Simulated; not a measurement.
# Al4P4, r2SCAN: a self-consistent calculation at fixed positions

Program: an electronic-structure code (development build), plane waves with its own PAW datasets. The cell is strained, with displaced atoms. It was generated, and needn't be a real material.

## Input

Lengths are in Å, energies in eV and positions fractional. Keys for the starting density, mixing and convergence are left out.

```yaml
crystal:
  lattice:
    - [-2.751757, -0.000922, 2.751843]
    - [2.756299, -5.502079, 2.758229]
    - [2.751311, 5.495248, 2.749554]
  atoms:
    - { symbol: Al, position: [0.978941, 0.018272, 0.996357] }
    - { symbol: Al, position: [0.998522, 0.511405, 0.519637] }
    - { symbol: Al, position: [0.497288, 0.968452, 0.514398] }
    - { symbol: Al, position: [0.417309, 0.514315, 0.00958] }
    - { symbol: P, position: [0.008282, 0.128165, 0.372535] }
    - { symbol: P, position: [0.992308, 0.594641, 0.874462] }
    - { symbol: P, position: [0.470761, 0.116872, 0.875391] }
    - { symbol: P, position: [0.512559, 0.618176, 0.366644] }
kpoints:
  mp_grid: { grid: [5, 3, 3], shift: [0.0, 0.0, 0.0] }
magnetization:
  spin_polarized: false
scf:
  occupations: { method: methfessel_paxton, width: 0.0266 }
  lower_state_search: "off"
hamiltonian:
  pseudopotentials: { kind: paw }
  xc: r2scan
basis:
  ecutwfc: 500
```

## Result

- Free energy: -5202.5169 eV per cell, -650.3146 eV per atom (its zero depends on the PAW datasets)
- Energy extrapolated to zero smearing: -5202.5169 eV per cell
- Valence electrons: 32
- k-points at the start of the run: 23
- Spin: not polarised

Electrons near each atom are the smooth valence density's integral over a sphere (radii in Å: Al 1.40, P 1.39). The spheres may overlap, only waves up to 11 Å⁻¹ are summed, and the values aren't ionic charges.

| Atom | Electrons |
|---|---|
| Al 1 | 2.24 |
| Al 2 | 2.26 |
| Al 3 | 2.26 |
| Al 4 | 2.46 |
| P 5 | 4.61 |
| P 6 | 4.87 |
| P 7 | 4.83 |
| P 8 | 4.84 |

Long-wave Fourier components of the smooth valence density, as the integral over the cell of the density times exp(-iG·r), in electrons:

| h k l | d, Å | Re | Im |
|---|---|---|---|
| 0 1 0 | 6.362 | -0.50 | -0.20 |
| 0 0 1 | 6.351 | 0.17 | 0.13 |
| 0 1 -1 | 5.499 | -0.36 | -0.53 |
| 0 1 1 | 3.894 | 0.05 | -0.39 |
| 1 0 0 | 3.892 | 0.14 | -0.74 |
| 1 1 0 | 3.320 | -0.93 | -0.80 |
| 1 -1 0 | 3.319 | -0.01 | 0.41 |
| 0 2 -1 | 3.319 | 1.01 | -1.26 |
| 1 0 -1 | 3.319 | -0.21 | -0.68 |
| 1 0 1 | 3.318 | 0.38 | -0.34 |
| 0 1 -2 | 3.315 | -0.22 | 0.20 |
| 0 2 0 | 3.181 | 3.38 | -8.37 |
| 1 1 -1 | 3.177 | 1.63 | 8.80 |
| 1 -1 1 | 3.176 | 1.97 | -8.18 |

This state isn't known to be the ground state.
